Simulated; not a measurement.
# SeLu, PBE: a self-consistent calculation at fixed positions

Program: an electronic-structure code (development build), plane waves with its own PAW datasets. The cell matches entry 1538176 of the Crystallography Open Database, at 1.019 times its volume per atom.

## Input

Lengths are in Å, energies in eV and positions fractional. Keys for the starting density, mixing and convergence are left out.

```yaml
crystal:
  lattice:
    - [0.0, 2.805427, 2.805427]
    - [2.805427, 0.0, 2.805427]
    - [2.805427, 2.805427, 0.0]
  atoms:
    - { symbol: Se, position: [0.5, 0.5, 0.5] }
    - { symbol: Lu, position: [0.0, 0.0, 0.0] }
kpoints:
  mp_grid: { grid: [6, 6, 6], shift: [0.0, 0.0, 0.0] }
magnetization:
  spin_polarized: false
scf:
  occupations: { method: fermi_dirac }
  lower_state_search: "off"
hamiltonian:
  pseudopotentials: { kind: paw }
  xc: pbe
basis:
  ecutwfc: 420
```

## Result

- Free energy: -20204.5732 eV per cell, -10102.2866 eV per atom (its zero depends on the PAW datasets)
- Energy extrapolated to zero smearing: -20204.5621 eV per cell
- Valence electrons: 41
- k-points at the start of the run: 16
- Spin: not polarised

Electrons near each atom are the smooth valence density's integral over a sphere (radii in Å: Se 1.40, Lu 1.40). The spheres may overlap, only waves up to 11 Å⁻¹ are summed, and the values aren't ionic charges.

| Atom | Electrons |
|---|---|
| Se 1 | 15.26 |
| Lu 2 | 22.95 |

Long-wave Fourier components of the smooth valence density, as its integral over the cell times exp(-iG·r), in electrons:

| h k l | d, Å | Re | Im |
|---|---|---|---|
| 0 0 1 | 3.239 | 6.48 | 0.00 |
| 0 1 0 | 3.239 | 6.48 | 0.00 |
| 1 0 0 | 3.239 | 6.48 | 0.00 |
| 1 1 1 | 3.239 | 6.48 | 0.00 |
| 0 1 1 | 2.805 | 26.9 | 0.00 |
| 1 0 1 | 2.805 | 26.9 | 0.00 |
| 1 1 0 | 2.805 | 26.9 | 0.00 |
| 0 1 -1 | 1.984 | 20.2 | 0.00 |
| 1 0 -1 | 1.984 | 20.2 | 0.00 |
| 1 1 2 | 1.984 | 20.2 | 0.00 |
| 1 2 1 | 1.984 | 20.2 | 0.00 |
| 1 -1 0 | 1.984 | 20.2 | 0.00 |
| 2 1 1 | 1.984 | 20.2 | 0.00 |
| 0 1 2 | 1.692 | 3.85 | 0.00 |

This state isn't known to be the ground state.
